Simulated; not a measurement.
# SnTiCo, a composed functional: a self-consistent calculation at fixed positions

Program: an electronic-structure code (development build), plane waves with its own PAW datasets. The cell matches entry 1527929 of the Crystallography Open Database, at 1.026 times its volume per atom.

## Input

Lengths are in Å, energies in eV and positions fractional. Keys for the starting density, mixing and convergence are left out.

```yaml
crystal:
  lattice:
    - [0.0, 3.024121, 3.024121]
    - [3.024121, 0.0, 3.024121]
    - [3.024121, 3.024121, 0.0]
  atoms:
    - { symbol: Sn, position: [0.5, 0.5, 0.5] }
    - { symbol: Ti, position: [0.25, 0.25, 0.25] }
    - { symbol: Co, position: [0.0, 0.0, 0.0] }
kpoints:
  mp_grid: { grid: [5, 5, 5], shift: [0.0, 0.0, 0.0] }
magnetization:
  spin_polarized: false
scf:
  occupations: { method: fermi_dirac }
  lower_state_search: "off"
hamiltonian:
  pseudopotentials: { kind: paw }
  xc: { exchange: r2scan, correlation: pbe }
basis:
  ecutwfc: 500
```

## Result

- Free energy: -13671.9695 eV per cell, -4557.3232 eV per atom (its zero depends on the PAW datasets)
- Energy extrapolated to zero smearing: -13671.9238 eV per cell
- Valence electrons: 43
- k-points at the start of the run: 10
- Spin: not polarised

Electrons near each atom are the smooth valence density's integral over a sphere (radii in Å: Sn 1.40, Ti 1.40, Co 1.39). The spheres may overlap, only waves up to 11 Å⁻¹ are summed, and the values aren't ionic charges.

| Atom | Electrons |
|---|---|
| Sn 1 | 12.50 |
| Ti 2 | 11.15 |
| Co 3 | 16.52 |

Long-wave Fourier components of the smooth valence density, as its integral over the cell times exp(-iG·r), in electrons:

| h k l | d, Å | Re | Im |
|---|---|---|---|
| 0 0 1 | 3.492 | 4.33 | -8.07 |
| 0 1 0 | 3.492 | 4.33 | -8.07 |
| 1 0 0 | 3.492 | 4.33 | -8.07 |
| 1 1 1 | 3.492 | 4.33 | 8.07 |
| 0 1 1 | 3.024 | 13.5 | 0.00 |
| 1 0 1 | 3.024 | 13.5 | 0.00 |
| 1 1 0 | 3.024 | 13.5 | 0.00 |
| 1 -1 0 | 2.138 | 21.0 | 0.00 |
| 0 1 -1 | 2.138 | 21.0 | 0.00 |
| 1 0 -1 | 2.138 | 21.0 | 0.00 |
| 1 2 1 | 2.138 | 21.0 | 0.00 |
| 2 1 1 | 2.138 | 21.0 | 0.00 |
| 1 1 2 | 2.138 | 21.0 | 0.00 |
| 0 1 2 | 1.824 | 4.22 | 4.18 |

This state isn't known to be the ground state.
